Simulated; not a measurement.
# CsHg4Sb3, PBE: a self-consistent calculation at fixed positions

Program: an electronic-structure code (development build), plane waves with its own PAW datasets. The cell is a known structure type with other elements put in, then strained and with its atoms displaced. It was generated, and needn't be a real material.

## Input

Lengths are in Å, energies in eV and positions fractional. Keys for the starting density, mixing and convergence are left out.

```yaml
crystal:
  lattice:
    - [4.655723, 0.003232, -0.018656]
    - [0.003232, 4.67042, -0.027214]
    - [-0.04473, -0.06525, 11.077015]
  atoms:
    - { symbol: Cs, position: [0.034228, 0.018671, 0.49023] }
    - { symbol: Hg, position: [0.94644, 0.421359, 0.177868] }
    - { symbol: Hg, position: [0.494344, 0.000571, 0.16105] }
    - { symbol: Hg, position: [0.994516, 0.524795, 0.829418] }
    - { symbol: Hg, position: [0.492144, 0.965599, 0.828621] }
    - { symbol: Sb, position: [0.474085, 0.507956, 0.297766] }
    - { symbol: Sb, position: [0.498301, 0.568613, 0.69809] }
    - { symbol: Sb, position: [0.017175, 0.054863, 0.028354] }
kpoints:
  mp_grid: { grid: [4, 4, 2], shift: [0.5, 0.0, 0.0] }
magnetization:
  spin_polarized: false
scf:
  occupations: { method: fermi_dirac }
  lower_state_search: "off"
hamiltonian:
  pseudopotentials: { kind: paw }
  xc: pbe
basis:
  ecutwfc: 420
```

## Result

- Free energy: -80375.1968 eV per cell, -10046.8996 eV per atom (its zero depends on the PAW datasets)
- Energy extrapolated to zero smearing: -80375.1674 eV per cell
- Valence electrons: 134
- k-points at the start of the run: 16
- Spin: not polarised

Electrons near each atom are the smooth valence density's integral over a sphere (radii in Å: Cs 1.40, Hg 1.40, Sb 1.40). The spheres may overlap, only waves up to 11 Å⁻¹ are summed, and the values aren't ionic charges.

| Atom | Electrons |
|---|---|
| Cs 1 | 6.69 |
| Hg 2 | 18.90 |
| Hg 3 | 18.75 |
| Hg 4 | 18.62 |
| Hg 5 | 18.75 |
| Sb 6 | 13.25 |
| Sb 7 | 13.36 |
| Sb 8 | 13.32 |

Long-wave Fourier components of the smooth valence density, as its integral over the cell times exp(-iG·r), in electrons:

| h k l | d, Å | Re | Im |
|---|---|---|---|
| 0 0 1 | 11.076 | 34.1 | -2.94 |
| 0 0 2 | 5.538 | -39.3 | -4.27 |
| 0 1 0 | 4.670 | -4.31 | -0.80 |
| 1 0 0 | 4.656 | -7.34 | 0.05 |
| 0 1 -1 | 4.321 | 30.7 | -3.27 |
| 1 0 -1 | 4.304 | 8.93 | 4.66 |
| 0 1 1 | 4.285 | -2.18 | -7.50 |
| 1 0 1 | 4.280 | 13.8 | -0.02 |
| 0 0 3 | 3.692 | -35.8 | -6.31 |
| 0 1 -2 | 3.591 | 38.6 | 0.02 |
| 1 0 -2 | 3.578 | 23.7 | -2.75 |
| 0 1 2 | 3.550 | 21.3 | -12.2 |
| 1 0 2 | 3.550 | 31.5 | -3.17 |
| 1 1 0 | 3.299 | -18.5 | -20.5 |

This state isn't known to be the ground state.
